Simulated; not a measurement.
# La2Pd2AlP, RPBE: a self-consistent calculation at fixed positions

Program: an electronic-structure code (development build), plane waves with its own PAW datasets. The cell is a known structure type with other elements put in, at an estimated volume. It was generated, and needn't be a real material.

## Input

Lengths are in Å, energies in eV and positions fractional. Keys for the starting density, mixing and convergence are left out.

```yaml
crystal:
  lattice:
    - [-2.18160332, 3.18895357, 4.74007574]
    - [4.36320566, 0.0, 0.0]
    - [2.18160332, 3.18895357, -4.74007574]
  atoms:
    - { symbol: La, position: [0.18923, 0.68923, 0.81077] }
    - { symbol: La, position: [0.81077, 0.31077, 0.18923] }
    - { symbol: Pd, position: [0.29332, 0.0, 0.29332] }
    - { symbol: Pd, position: [0.70668, 0.0, 0.70668] }
    - { symbol: Al, position: [0.5, 0.5, 0.5] }
    - { symbol: P, position: [0.0, 0.0, 0.0] }
kpoints:
  mp_grid: { grid: [4, 5, 4], shift: [0.0, 0.0, 0.0] }
magnetization:
  spin_polarized: false
scf:
  occupations: { method: fermi_dirac }
  lower_state_search: "off"
hamiltonian:
  pseudopotentials: { kind: paw }
  xc: rpbe
basis:
  ecutwfc: 420
```

## Result

- Free energy: -27781.3175 eV per cell, -4630.2196 eV per atom (its zero depends on the PAW datasets)
- Energy extrapolated to zero smearing: -27781.2189 eV per cell
- Valence electrons: 66
- k-points at the start of the run: 27
- Spin: not polarised

Electrons near each atom are the smooth valence density's integral over a sphere (radii in Å: La 1.40, Pd 1.40, Al 1.40, P 1.39). The spheres may overlap, only waves up to 11 Å⁻¹ are summed, and the values aren't ionic charges.

| Atom | Electrons |
|---|---|
| La 1 | 8.26 |
| La 2 | 8.26 |
| Pd 3 | 17.99 |
| Pd 4 | 17.99 |
| Al 5 | 2.19 |
| P 6 | 7.34 |

Long-wave Fourier components of the smooth valence density, as its integral over the cell times exp(-iG·r), in electrons:

| h k l | d, Å | Re | Im |
|---|---|---|---|
| 0 0 1 | 5.292 | -0.79 | 0.00 |
| 1 0 0 | 5.292 | -0.79 | 0.00 |
| 1 0 -1 | 4.740 | 24.9 | 0.00 |
| 1 -1 -1 | 3.964 | 25.0 | 0.00 |
| 0 1 0 | 3.964 | 25.0 | 0.00 |
| 0 1 1 | 3.601 | -14.1 | 0.00 |
| 1 -1 0 | 3.601 | -14.1 | 0.00 |
| 1 0 1 | 3.189 | -9.20 | 0.00 |
| 1 -1 -2 | 2.868 | 1.36 | 0.00 |
| 2 -1 -1 | 2.868 | 1.36 | 0.00 |
| 0 1 -1 | 2.868 | 1.36 | 0.00 |
| 1 1 0 | 2.868 | 1.36 | 0.00 |
| 1 0 -2 | 2.832 | -11.2 | 0.00 |
| 2 0 -1 | 2.832 | -11.2 | 0.00 |

This state isn't known to be the ground state.
